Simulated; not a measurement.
# Rh4O8Cd2, PBE: a self-consistent calculation at fixed positions

Program: an electronic-structure code (development build), plane waves with its own PAW datasets. The cell is a known structure type with other elements put in, at an estimated volume. It was generated, and needn't be a real material.

## Input

Lengths are in Å, energies in eV and positions fractional. Keys for the starting density, mixing and convergence are left out.

```yaml
crystal:
  lattice:
    - [0.0, 4.39606, 4.39606]
    - [4.39606, 0.0, 4.39606]
    - [4.39606, 4.39606, 0.0]
  atoms:
    - { symbol: Rh, position: [0.625, 0.625, 0.625] }
    - { symbol: Rh, position: [0.125, 0.625, 0.625] }
    - { symbol: Rh, position: [0.625, 0.625, 0.125] }
    - { symbol: Rh, position: [0.625, 0.125, 0.625] }
    - { symbol: O, position: [0.38, 0.38, 0.38] }
    - { symbol: O, position: [0.39, 0.87, 0.87] }
    - { symbol: O, position: [0.38, 0.38, 0.86] }
    - { symbol: O, position: [0.87, 0.39, 0.87] }
    - { symbol: O, position: [0.86, 0.38, 0.38] }
    - { symbol: O, position: [0.87, 0.87, 0.87] }
    - { symbol: O, position: [0.38, 0.86, 0.38] }
    - { symbol: O, position: [0.87, 0.87, 0.39] }
    - { symbol: Cd, position: [0.0, 0.0, 0.0] }
    - { symbol: Cd, position: [0.25, 0.25, 0.25] }
kpoints:
  mp_grid: { grid: [4, 4, 4], shift: [0.0, 0.0, 0.0] }
magnetization:
  spin_polarized: false
scf:
  occupations: { method: fermi_dirac }
  lower_state_search: "off"
hamiltonian:
  pseudopotentials: { kind: paw }
  xc: pbe
basis:
  ecutwfc: 420
```

## Result

- Free energy: -46648.0981 eV per cell, -3332.0070 eV per atom (its zero depends on the PAW datasets)
- Energy extrapolated to zero smearing: -46648.0885 eV per cell
- Valence electrons: 156
- k-points at the start of the run: 8
- Spin: not polarised

Electrons near each atom are the smooth valence density's integral over a sphere (radii in Å: Rh 1.40, O 0.95, Cd 1.40). The spheres may overlap, only waves up to 11 Å⁻¹ are summed, and the values aren't ionic charges.

| Atom | Electrons |
|---|---|
| Rh 1 | 16.20 |
| Rh 2 | 16.20 |
| Rh 3 | 16.20 |
| Rh 4 | 16.20 |
| O 5 | 5.64 |
| O 6 | 5.64 |
| O 7 | 5.64 |
| O 8 | 5.64 |
| O 9 | 5.64 |
| O 10 | 5.64 |
| O 11 | 5.64 |
| O 12 | 5.64 |
| Cd 13 | 19.45 |
| Cd 14 | 19.45 |

Long-wave Fourier components of the smooth valence density, as its integral over the cell times exp(-iG·r), in electrons:

| h k l | d, Å | Re | Im |
|---|---|---|---|
| 0 0 1 | 5.076 | -4.43 | 4.43 |
| 0 1 0 | 5.076 | -4.43 | 4.43 |
| 1 0 0 | 5.076 | -4.43 | 4.43 |
| 1 1 1 | 5.076 | -4.43 | -4.43 |
| 0 1 -1 | 3.108 | 27.6 | 0.00 |
| 1 0 -1 | 3.108 | 27.6 | 0.00 |
| 1 1 2 | 3.108 | 27.6 | 0.00 |
| 1 2 1 | 3.108 | 27.6 | 0.00 |
| 1 -1 0 | 3.108 | 27.6 | 0.00 |
| 2 1 1 | 3.108 | 27.6 | 0.00 |
| 0 1 2 | 2.651 | 25.4 | 25.4 |
| 0 2 1 | 2.651 | 25.4 | 25.4 |
| 1 0 2 | 2.651 | 25.4 | 25.4 |
| 1 2 2 | 2.651 | 25.4 | -25.4 |

This state isn't known to be the ground state.
